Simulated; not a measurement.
# Bi2O4ISm, PBE: a self-consistent calculation at fixed positions

Program: an electronic-structure code (development build), plane waves with its own PAW datasets. The cell is disordered. It was generated, and needn't be a real material.

## Input

Lengths are in Å, energies in eV and positions fractional. Keys for the starting density, mixing and convergence are left out.

```yaml
crystal:
  lattice:
    - [5.250339, 0.689672, -0.119532]
    - [-0.20885, 4.636099, 0.644261]
    - [0.542889, 1.383971, 6.479451]
  atoms:
    - { symbol: Bi, position: [0.187562, 0.587049, 0.357754] }
    - { symbol: Bi, position: [0.20795, 0.615511, 0.907935] }
    - { symbol: O, position: [0.85088, 0.934561, 0.156649] }
    - { symbol: O, position: [0.718329, 0.663827, 0.031531] }
    - { symbol: O, position: [0.783718, 0.279584, 0.255426] }
    - { symbol: O, position: [0.257485, 0.157141, 0.800264] }
    - { symbol: I, position: [0.457884, 0.988213, 0.496516] }
    - { symbol: Sm, position: [0.749124, 0.330058, 0.747261] }
kpoints:
  mp_grid: { grid: [4, 4, 3], shift: [0.0, 0.0, 0.0] }
magnetization:
  spin_polarized: false
scf:
  occupations: { method: fermi_dirac }
  lower_state_search: "off"
hamiltonian:
  pseudopotentials: { kind: paw }
  xc: pbe
basis:
  ecutwfc: 420
```

## Result

- Free energy: -42806.5139 eV per cell, -5350.8142 eV per atom (its zero depends on the PAW datasets)
- Energy extrapolated to zero smearing: -42806.0640 eV per cell
- Valence electrons: 87
- k-points at the start of the run: 26
- Spin: not polarised

Electrons near each atom are the smooth valence density's integral over a sphere (radii in Å: Bi 1.40, O 0.95, I 1.40, Sm 1.40). The spheres may overlap, only waves up to 11 Å⁻¹ are summed, and the values aren't ionic charges.

| Atom | Electrons |
|---|---|
| Bi 1 | 12.79 |
| Bi 2 | 12.74 |
| O 3 | 5.35 |
| O 4 | 5.34 |
| O 5 | 5.33 |
| O 6 | 5.53 |
| I 7 | 15.16 |
| Sm 8 | 13.60 |

Long-wave Fourier components of the smooth valence density, as its integral over the cell times exp(-iG·r), in electrons:

| h k l | d, Å | Re | Im |
|---|---|---|---|
| 0 0 1 | 6.248 | -2.08 | 4.10 |
| 1 0 0 | 5.269 | -2.92 | -3.74 |
| 0 1 0 | 4.405 | -5.79 | 0.66 |
| 0 1 1 | 4.342 | -0.54 | 3.19 |
| 1 0 1 | 4.158 | 13.7 | 1.14 |
| 1 0 -1 | 3.909 | 10.6 | 10.9 |
| 1 1 1 | 3.526 | 19.8 | 5.15 |
| 1 1 0 | 3.477 | 1.08 | 5.59 |
| 1 -1 0 | 3.290 | -25.5 | 1.39 |
| 1 -1 -1 | 3.200 | 6.54 | 4.17 |
| 0 1 -1 | 3.143 | -20.0 | 7.27 |
| 0 0 2 | 3.124 | -2.82 | 12.7 |
| 0 1 2 | 3.075 | 5.16 | 6.94 |
| 1 1 2 | 2.780 | -27.6 | 2.68 |

This state isn't known to be the ground state.
